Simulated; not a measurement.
# K2NaAlTe6, r2SCAN with spin-orbit coupling: a self-consistent calculation at fixed positions

Program: an electronic-structure code (development build), plane waves with its own PAW datasets. The cell is a known structure type with other elements put in, at an estimated volume. It was generated, and needn't be a real material.

## Input

Lengths are in Å, energies in eV and positions fractional. Keys for the starting density, mixing and convergence are left out.

```yaml
crystal:
  lattice:
    - [0.0, 4.896426, 4.896426]
    - [4.896426, 0.0, 4.896426]
    - [4.896426, 4.896426, 0.0]
  atoms:
    - { symbol: K, position: [0.25, 0.25, 0.25] }
    - { symbol: K, position: [0.75, 0.75, 0.75] }
    - { symbol: Na, position: [0.5, 0.5, 0.5] }
    - { symbol: Al, position: [0.0, 0.0, 0.0] }
    - { symbol: Te, position: [0.7775, 0.2225, 0.2225] }
    - { symbol: Te, position: [0.2225, 0.7775, 0.2225] }
    - { symbol: Te, position: [0.2225, 0.7775, 0.7775] }
    - { symbol: Te, position: [0.7775, 0.2225, 0.7775] }
    - { symbol: Te, position: [0.2225, 0.2225, 0.7775] }
    - { symbol: Te, position: [0.7775, 0.7775, 0.2225] }
kpoints:
  mp_grid: { grid: [3, 3, 3], shift: [0.0, 0.0, 0.0] }
magnetization:
  noncollinear: true
  spin_orbit: true
scf:
  occupations: { method: fermi_dirac }
hamiltonian:
  pseudopotentials: { kind: paw_fr }
  xc: r2scan
basis:
  ecutwfc: 500
```

## Result

- Free energy: -47004.9417 eV per cell, -4700.4942 eV per atom (its zero depends on the PAW datasets)
- Energy extrapolated to zero smearing: -47004.8148 eV per cell
- Valence electrons: 126
- k-points at the start of the run: 4
- Spin: spinor wavefunctions, with every site's spin moment under 0.01 μB

Electrons near each atom are the smooth valence density's integral over a sphere (radii in Å: K 1.40, Na 1.40, Al 1.40, Te 1.40). The spheres may overlap, only waves up to 11 Å⁻¹ are summed, and the values aren't ionic charges.

| Atom | Electrons |
|---|---|
| K 1 | 7.90 |
| K 2 | 7.90 |
| Na 3 | 8.74 |
| Al 4 | 5.01 |
| Te 5 | 14.45 |
| Te 6 | 14.45 |
| Te 7 | 14.45 |
| Te 8 | 14.45 |
| Te 9 | 14.45 |
| Te 10 | 14.45 |

Long-wave Fourier components of the smooth valence density, as its integral over the cell times exp(-iG·r), in electrons:

| h k l | d, Å | Re | Im |
|---|---|---|---|
| 0 0 1 | 5.654 | 7.80 | 0.00 |
| 0 1 0 | 5.654 | 7.80 | 0.00 |
| 1 0 0 | 5.654 | 7.80 | 0.00 |
| 1 1 1 | 5.654 | 7.80 | 0.00 |
| 0 1 1 | 4.896 | 22.8 | 0.00 |
| 1 0 1 | 4.896 | 22.8 | 0.00 |
| 1 1 0 | 4.896 | 22.8 | 0.00 |
| 1 2 1 | 3.462 | 0.64 | 0.00 |
| 2 1 1 | 3.462 | 0.64 | 0.00 |
| 0 1 -1 | 3.462 | 0.64 | 0.00 |
| 1 0 -1 | 3.462 | 0.64 | 0.00 |
| 1 1 2 | 3.462 | 0.64 | 0.00 |
| 1 -1 0 | 3.462 | 0.64 | 0.00 |
| 0 1 2 | 2.953 | -8.72 | 0.00 |

This state isn't known to be the ground state.
